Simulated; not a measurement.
# Pb2Sb2O4Cl2, PBE: a self-consistent calculation at fixed positions

Program: an electronic-structure code (development build), plane waves with its own PAW datasets. The cell is strained, with displaced atoms. It was generated, and needn't be a real material.

## Input

Lengths are in Å, energies in eV and positions fractional. Keys for the starting density, mixing and convergence are left out.

```yaml
crystal:
  lattice:
    - [5.689899, 0.057382, -0.036375]
    - [2.782247, -6.249729, -0.029314]
    - [0.035368, -0.009901, -5.539028]
  atoms:
    - { symbol: Pb, position: [0.395088, 0.235527, 0.75765] }
    - { symbol: Pb, position: [0.617347, 0.767051, 0.270776] }
    - { symbol: Sb, position: [0.091478, 0.845199, 0.736103] }
    - { symbol: Sb, position: [0.908303, 0.152497, 0.268938] }
    - { symbol: O, position: [0.228651, 0.991265, 0.011766] }
    - { symbol: O, position: [0.795739, 0.015704, 0.501448] }
    - { symbol: O, position: [0.785616, 0.984509, 0.997253] }
    - { symbol: O, position: [0.241137, 0.998825, 0.500352] }
    - { symbol: Cl, position: [0.757716, 0.487172, 0.756032] }
    - { symbol: Cl, position: [0.250356, 0.491055, 0.239616] }
kpoints:
  mp_grid: { grid: [4, 3, 3], shift: [0.0, 0.0, 0.5] }
magnetization:
  spin_polarized: false
scf:
  occupations: { method: fermi_dirac }
  lower_state_search: "off"
hamiltonian:
  pseudopotentials: { kind: paw }
  xc: pbe
basis:
  ecutwfc: 420
```

## Result

- Free energy: -41212.6819 eV per cell, -4121.2682 eV per atom (its zero depends on the PAW datasets)
- Energy extrapolated to zero smearing: -41212.6819 eV per cell
- Valence electrons: 96
- k-points at the start of the run: 19
- Spin: not polarised

Electrons near each atom are the smooth valence density's integral over a sphere (radii in Å: Pb 1.40, Sb 1.40, O 0.95, Cl 1.28). The spheres may overlap, only waves up to 11 Å⁻¹ are summed, and the values aren't ionic charges.

| Atom | Electrons |
|---|---|
| Pb 1 | 11.75 |
| Pb 2 | 11.77 |
| Sb 3 | 13.19 |
| Sb 4 | 13.40 |
| O 5 | 5.62 |
| O 6 | 5.83 |
| O 7 | 5.64 |
| O 8 | 5.69 |
| Cl 9 | 6.18 |
| Cl 10 | 6.18 |

Long-wave Fourier components of the smooth valence density, as its integral over the cell times exp(-iG·r), in electrons:

| h k l | d, Å | Re | Im |
|---|---|---|---|
| 0 1 0 | 6.277 | 27.3 | -0.41 |
| 0 0 1 | 5.539 | -2.77 | -0.14 |
| 1 0 0 | 5.221 | 7.64 | 0.32 |
| 1 1 0 | 5.143 | 10.7 | 0.51 |
| 0 1 1 | 4.161 | -0.39 | -0.69 |
| 0 1 -1 | 4.146 | -3.22 | 0.28 |
| 1 0 1 | 3.819 | 12.1 | -1.49 |
| 1 1 1 | 3.794 | -13.8 | 2.64 |
| 1 0 -1 | 3.780 | -14.3 | -0.92 |
| 1 1 -1 | 3.744 | 9.76 | 0.88 |
| 1 -1 0 | 3.404 | 12.5 | -0.60 |
| 1 2 0 | 3.339 | 17.9 | -0.93 |
| 0 2 0 | 3.139 | 3.91 | 1.74 |
| 1 -1 1 | 2.906 | 35.4 | -2.43 |

This state isn't known to be the ground state.
